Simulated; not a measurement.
# Se8Ni2P2Na2, a composed functional: a self-consistent calculation at fixed positions

Program: an electronic-structure code (development build), plane waves with its own PAW datasets. The cell is a known structure type with other elements put in, then strained and with its atoms displaced. It was generated, and needn't be a real material.

## Input

Lengths are in Å, energies in eV and positions fractional. Keys for the starting density, mixing and convergence are left out.

```yaml
crystal:
  lattice:
    - [-0.009685, 7.740846, -0.046844]
    - [7.684901, -0.009685, 0.024567]
    - [3.817049, 3.904784, -6.398041]
  atoms:
    - { symbol: Se, position: [0.305218, 0.499798, 0.71257] }
    - { symbol: Se, position: [0.493048, 0.988264, 0.713169] }
    - { symbol: Se, position: [0.993186, 0.789748, 0.719881] }
    - { symbol: Se, position: [0.788728, 0.291032, 0.721307] }
    - { symbol: Se, position: [0.199628, 0.706656, 0.28872] }
    - { symbol: Se, position: [0.006225, 0.209715, 0.279147] }
    - { symbol: Se, position: [0.506486, 0.009913, 0.284983] }
    - { symbol: Se, position: [0.702204, 0.510525, 0.286051] }
    - { symbol: Ni, position: [7.0e-05, 0.498313, 0.999941] }
    - { symbol: Ni, position: [0.498376, 0.99902, 0.000539] }
    - { symbol: P, position: [0.252461, 0.749278, 0.4982] }
    - { symbol: P, position: [0.752783, 0.252646, 0.498716] }
    - { symbol: Na, position: [0.249212, 0.251598, 0.500751] }
    - { symbol: Na, position: [0.74994, 0.752103, 0.499821] }
kpoints:
  mp_grid: { grid: [3, 3, 3], shift: [0.5, 0.5, 0.5] }
magnetization:
  spin_polarized: false
scf:
  occupations: { method: gaussian, width: 0.0702 }
  lower_state_search: "off"
hamiltonian:
  pseudopotentials: { kind: paw }
  xc: { exchange: r2scan, correlation: pbesol }
basis:
  ecutwfc: 500
```

## Result

- Free energy: -60082.3868 eV per cell, -4291.5991 eV per atom (its zero depends on the PAW datasets)
- Energy extrapolated to zero smearing: -60082.3868 eV per cell
- Valence electrons: 192
- k-points at the start of the run: 14
- Spin: not polarised

Electrons near each atom are the smooth valence density's integral over a sphere (radii in Å: Se 1.40, Ni 1.38, P 1.39, Na 1.40). The spheres may overlap, only waves up to 11 Å⁻¹ are summed, and the values aren't ionic charges.

| Atom | Electrons |
|---|---|
| Se 1 | 15.19 |
| Se 2 | 15.18 |
| Se 3 | 15.21 |
| Se 4 | 15.20 |
| Se 5 | 15.21 |
| Se 6 | 15.24 |
| Se 7 | 15.22 |
| Se 8 | 15.17 |
| Ni 9 | 17.48 |
| Ni 10 | 17.46 |
| P 11 | 5.42 |
| P 12 | 5.35 |
| Na 13 | 8.15 |
| Na 14 | 8.17 |

Long-wave Fourier components of the smooth valence density, as its integral over the cell times exp(-iG·r), in electrons:

| h k l | d, Å | Re | Im |
|---|---|---|---|
| 1 0 1 | 6.656 | 1.09 | -0.80 |
| 0 1 0 | 6.604 | -0.46 | 1.01 |
| 1 0 0 | 6.584 | -1.18 | 0.34 |
| 0 1 1 | 6.566 | -0.71 | -1.29 |
| 0 0 1 | 6.386 | -15.1 | 0.03 |
| 1 -1 0 | 5.460 | -62.1 | -0.21 |
| 1 1 1 | 5.447 | -61.5 | 1.01 |
| 1 -1 1 | 4.177 | -32.6 | -0.30 |
| 1 1 2 | 4.153 | -35.2 | 0.59 |
| 1 1 0 | 4.136 | -30.9 | 0.00 |
| 1 -1 -1 | 4.123 | -32.0 | 0.18 |
| 2 0 1 | 3.870 | 16.9 | 0.16 |
| 0 2 1 | 3.842 | 17.9 | 0.44 |
| 1 0 2 | 3.750 | -0.76 | 0.02 |

This state isn't known to be the ground state.
